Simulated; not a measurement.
# LiCaNd, a composed functional: a self-consistent calculation at fixed positions

Program: an electronic-structure code (development build), plane waves with its own PAW datasets. The cell is a known structure type with other elements put in, then strained and with its atoms displaced. It was generated, and needn't be a real material.

## Input

Lengths are in Å, energies in eV and positions fractional. Keys for the starting density, mixing and convergence are left out.

```yaml
crystal:
  lattice:
    - [-0.015547, 5.229278, -0.025057]
    - [5.1777, -0.015547, -0.037919]
    - [2.620988, 2.63324, -5.512041]
  atoms:
    - { symbol: Li, position: [0.012339, 0.990289, 0.00891] }
    - { symbol: Ca, position: [0.266492, 0.715401, 0.489198] }
    - { symbol: Nd, position: [0.501384, 0.488611, 0.032087] }
kpoints:
  mp_grid: { grid: [4, 4, 4], shift: [0.5, 0.5, 0.0] }
magnetization:
  spin_polarized: false
scf:
  occupations: { method: fermi_dirac }
  lower_state_search: "off"
hamiltonian:
  pseudopotentials: { kind: paw }
  xc: { exchange: { pbe: 0.21, b88: 0.79 }, correlation: pbe }
basis:
  ecutwfc: 420
```

## Result

- Free energy: -9373.7098 eV per cell, -3124.5699 eV per atom (its zero depends on the PAW datasets)
- Energy extrapolated to zero smearing: -9373.2646 eV per cell
- Valence electrons: 27
- k-points at the start of the run: 32
- Spin: not polarised

Electrons near each atom are the smooth valence density's integral over a sphere (radii in Å: Li 1.40, Ca 1.40, Nd 1.40). The spheres may overlap, only waves up to 11 Å⁻¹ are summed, and the values aren't ionic charges.

| Atom | Electrons |
|---|---|
| Li 1 | 2.39 |
| Ca 2 | 8.32 |
| Nd 3 | 11.45 |

Long-wave Fourier components of the smooth valence density, as its integral over the cell times exp(-iG·r), in electrons:

| h k l | d, Å | Re | Im |
|---|---|---|---|
| 0 0 1 | 5.480 | 4.96 | -2.84 |
| 1 0 1 | 4.737 | -7.02 | 9.11 |
| 0 1 1 | 4.708 | -5.23 | -5.74 |
| 1 0 0 | 4.702 | -8.21 | -7.40 |
| 0 1 0 | 4.655 | -8.90 | 6.57 |
| 1 -1 0 | 3.690 | 3.85 | 1.12 |
| 1 1 1 | 3.668 | 3.56 | -2.41 |
| 1 1 2 | 3.073 | 13.6 | -1.11 |
| 1 -1 -1 | 3.066 | 13.7 | -1.44 |
| 1 -1 1 | 3.056 | 13.7 | -3.65 |
| 1 1 0 | 3.024 | 14.0 | 1.04 |
| 1 0 2 | 3.009 | -4.19 | -3.07 |
| 0 1 2 | 3.006 | -6.40 | 7.09 |
| 1 0 -1 | 2.981 | -3.79 | 3.99 |

This state isn't known to be the ground state.
